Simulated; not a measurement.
# SSn, r2SCAN: a self-consistent calculation at fixed positions

Program: an electronic-structure code (development build), plane waves with its own PAW datasets. The cell matches entry 1537798 of the Crystallography Open Database, at 0.961 times its volume per atom.

## Input

Lengths are in Å, energies in eV and positions fractional. Keys for the starting density, mixing and convergence are left out.

```yaml
crystal:
  lattice:
    - [0.0, 2.86145092, 2.86145092]
    - [2.86145092, 0.0, 2.86145092]
    - [2.86145092, 2.86145092, 0.0]
  atoms:
    - { symbol: S, position: [0.0, 0.0, 0.0] }
    - { symbol: Sn, position: [0.5, 0.5, 0.5] }
kpoints:
  mp_grid: { grid: [5, 5, 5], shift: [0.0, 0.0, 0.0] }
magnetization:
  spin_polarized: false
scf:
  occupations: { method: fermi_dirac }
  lower_state_search: "off"
hamiltonian:
  pseudopotentials: { kind: paw }
  xc: r2scan
basis:
  ecutwfc: 500
```

## Result

- Free energy: -6945.2525 eV per cell, -3472.6263 eV per atom (its zero depends on the PAW datasets)
- Energy extrapolated to zero smearing: -6945.2522 eV per cell
- Valence electrons: 20
- k-points at the start of the run: 10
- Spin: not polarised

Electrons near each atom are the smooth valence density's integral over a sphere (radii in Å: S 1.32, Sn 1.40). The spheres may overlap, only waves up to 11 Å⁻¹ are summed, and the values aren't ionic charges.

| Atom | Electrons |
|---|---|
| S 1 | 5.29 |
| Sn 2 | 12.04 |

Long-wave Fourier components of the smooth valence density, as its integral over the cell times exp(-iG·r), in electrons:

| h k l | d, Å | Re | Im |
|---|---|---|---|
| 0 0 1 | 3.304 | -5.68 | 0.00 |
| 0 1 0 | 3.304 | -5.68 | 0.00 |
| 1 0 0 | 3.304 | -5.68 | 0.00 |
| 1 1 1 | 3.304 | -5.68 | 0.00 |
| 0 1 1 | 2.861 | 10.2 | 0.00 |
| 1 0 1 | 2.861 | 10.2 | 0.00 |
| 1 1 0 | 2.861 | 10.2 | 0.00 |
| 1 2 1 | 2.023 | 6.14 | 0.00 |
| 2 1 1 | 2.023 | 6.14 | 0.00 |
| 0 1 -1 | 2.023 | 6.14 | 0.00 |
| 1 0 -1 | 2.023 | 6.14 | 0.00 |
| 1 1 2 | 2.023 | 6.14 | 0.00 |
| 1 -1 0 | 2.023 | 6.14 | 0.00 |
| 0 1 2 | 1.726 | -3.98 | 0.00 |

This state isn't known to be the ground state.
